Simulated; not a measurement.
# Dy2Cl2O4H4, PBE: a self-consistent calculation at fixed positions

Program: an electronic-structure code (development build), plane waves with its own PAW datasets. The cell is strained, with displaced atoms. It was generated, and needn't be a real material.

## Input

Lengths are in Å, energies in eV and positions fractional. Keys for the starting density, mixing and convergence are left out.

```yaml
crystal:
  lattice:
    - [6.053596, 0.133583, 0.159628]
    - [0.078628, 3.485003, -0.031562]
    - [-1.83913, -0.098629, 6.263178]
  atoms:
    - { symbol: Dy, position: [0.261136, 0.216186, 0.130967] }
    - { symbol: Dy, position: [0.733494, 0.731749, 0.880488] }
    - { symbol: Cl, position: [0.263819, 0.739986, 0.44748] }
    - { symbol: Cl, position: [0.760776, 0.238181, 0.559949] }
    - { symbol: O, position: [0.09822, 0.761374, 0.887668] }
    - { symbol: O, position: [0.888405, 0.209517, 0.093036] }
    - { symbol: H, position: [0.12859, 0.760345, 0.78198] }
    - { symbol: H, position: [0.870731, 0.286161, 0.234707] }
    - { symbol: O, position: [0.549589, 0.755663, 0.16537] }
    - { symbol: O, position: [0.433338, 0.261349, 0.822305] }
    - { symbol: H, position: [0.682268, 0.749656, 0.296994] }
    - { symbol: H, position: [0.333833, 0.242288, 0.69833] }
kpoints:
  mp_grid: { grid: [3, 5, 3], shift: [0.0, 0.5, 0.0] }
magnetization:
  spin_polarized: false
scf:
  occupations: { method: gaussian, width: 0.0109 }
  lower_state_search: "off"
hamiltonian:
  pseudopotentials: { kind: paw }
  xc: pbe
basis:
  ecutwfc: 420
```

## Result

- Free energy: -25704.1620 eV per cell, -2142.0135 eV per atom (its zero depends on the PAW datasets)
- Energy extrapolated to zero smearing: -25704.1593 eV per cell
- Valence electrons: 82
- k-points at the start of the run: 23
- Spin: not polarised

Electrons near each atom are the smooth valence density's integral over a sphere (radii in Å: Dy 1.40, Cl 1.28, O 0.95, H 0.66). The spheres may overlap, only waves up to 11 Å⁻¹ are summed, and the values aren't ionic charges.

| Atom | Electrons |
|---|---|
| Dy 1 | 17.93 |
| Dy 2 | 17.95 |
| Cl 3 | 6.29 |
| Cl 4 | 6.28 |
| O 5 | 6.12 |
| O 6 | 5.92 |
| H 7 | 1.79 |
| H 8 | 1.00 |
| O 9 | 5.81 |
| O 10 | 5.92 |
| H 11 | 0.94 |
| H 12 | 1.33 |

Long-wave Fourier components of the smooth valence density, as its integral over the cell times exp(-iG·r), in electrons:

| h k l | d, Å | Re | Im |
|---|---|---|---|
| 0 0 1 | 6.309 | 27.6 | 0.18 |
| 1 0 0 | 5.850 | -4.41 | -0.23 |
| 1 0 -1 | 4.970 | 17.5 | 0.68 |
| 1 0 1 | 3.829 | -14.5 | 1.57 |
| 0 1 0 | 3.482 | 2.74 | 0.39 |
| 0 0 2 | 3.154 | 1.24 | -0.17 |
| 1 0 -2 | 3.131 | 19.3 | 2.53 |
| 0 1 -1 | 3.074 | 14.6 | 4.43 |
| 1 1 0 | 3.043 | -14.5 | -3.71 |
| 0 1 1 | 3.024 | -10.7 | -2.58 |
| 2 0 -1 | 2.958 | -9.01 | -2.02 |
| 1 -1 0 | 2.943 | 16.8 | -2.28 |
| 2 0 0 | 2.925 | -22.8 | 1.10 |
| 1 1 -1 | 2.917 | -7.71 | -3.63 |

This state isn't known to be the ground state.
